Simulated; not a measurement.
# Cs2F6Cr2, r2SCAN +U: a self-consistent calculation at fixed positions

Program: an electronic-structure code (development build), plane waves with its own PAW datasets. The cell is a known structure type with other elements put in, at an estimated volume. It was generated, and needn't be a real material.

## Input

Lengths are in Å, energies in eV and positions fractional. Keys for the starting density, mixing and convergence are left out.

```yaml
crystal:
  lattice:
    - [4.22651488, 0.0, 0.0]
    - [0.0, 8.45302976, 0.0]
    - [0.0, 0.0, 4.22651488]
  atoms:
    - { symbol: Cs, position: [0.0, 0.0, 0.0] }
    - { symbol: Cs, position: [0.0, 0.5, 0.0] }
    - { symbol: F, position: [0.0, 0.25, 0.5] }
    - { symbol: F, position: [0.0, 0.75, 0.5] }
    - { symbol: F, position: [0.5, 0.0, 0.5] }
    - { symbol: F, position: [0.5, 0.5, 0.5] }
    - { symbol: F, position: [0.5, 0.25, 0.0] }
    - { symbol: F, position: [0.5, 0.75, 0.0] }
    - { symbol: Cr, position: [0.5, 0.25, 0.5] }
    - { symbol: Cr, position: [0.5, 0.75, 0.5] }
kpoints:
  mp_grid: { grid: [4, 2, 4], shift: [0.5, 0.0, 0.5] }
magnetization:
  spin_polarized: true
scf:
  occupations: { method: methfessel_paxton, width: 0.0588 }
hamiltonian:
  pseudopotentials: { kind: paw }
  xc: r2scan
  hubbard:
    projectors: all-electron-ortho-atomic
    sites: [{ species: Cr, l: d, u_eff: 4.62 }]
basis:
  ecutwfc: 500
```

## Result

- Free energy: -23004.0584 eV per cell, -2300.4058 eV per atom (its zero depends on the PAW datasets)
- Energy extrapolated to zero smearing: -23004.0584 eV per cell
- Valence electrons: 88
- k-points at the start of the run: 16 (the crystal's symmetry wasn't imposed)
- Spin: collinear
- Total spin moment of the cell: about 8.0 μB

Electrons near each atom are the smooth valence density's integral over a sphere (radii in Å: Cs 1.40, F 0.96, Cr 1.40). The spheres may overlap, only waves up to 11 Å⁻¹ are summed, and the values aren't ionic charges. The spin moments are the program's own, from other spheres that don't overlap.

| Atom | Electrons | Spin moment, μB |
|---|---|---|
| Cs 1 | 6.74 | 0.00 |
| Cs 2 | 6.74 | 0.00 |
| F 3 | 6.77 | 0.04 |
| F 4 | 6.77 | 0.01 |
| F 5 | 6.77 | 0.02 |
| F 6 | 6.77 | 0.02 |
| F 7 | 6.77 | 0.04 |
| F 8 | 6.77 | 0.01 |
| Cr 9 | 13.10 | 3.30 |
| Cr 10 | 13.07 | 3.29 |

Long-wave Fourier components of the smooth valence density, as the integral over the cell of the density times exp(-iG·r), in electrons:

| h k l | d, Å | Re | Im |
|---|---|---|---|
| 0 1 0 | 8.453 | 0.00 | -0.07 |
| 0 0 1 | 4.226 | -24.5 | 0.00 |
| 0 2 0 | 4.226 | -24.5 | 0.00 |
| 1 0 0 | 4.226 | -24.5 | 0.00 |
| 0 2 1 | 2.989 | 13.5 | 0.00 |
| 0 2 -1 | 2.989 | 13.5 | 0.00 |
| 1 0 1 | 2.989 | 13.5 | 0.00 |
| 1 0 -1 | 2.989 | 13.5 | 0.00 |
| 1 2 0 | 2.989 | 13.5 | 0.00 |
| 1 -2 0 | 2.989 | 13.5 | 0.00 |
| 0 3 0 | 2.818 | 0.00 | 0.24 |
| 1 1 1 | 2.818 | 0.00 | 0.09 |
| 1 1 -1 | 2.818 | 0.00 | 0.09 |
| 1 -1 1 | 2.818 | 0.00 | -0.09 |

A later search on this cell and these settings reached a lower state, so the state above isn't the ground state.
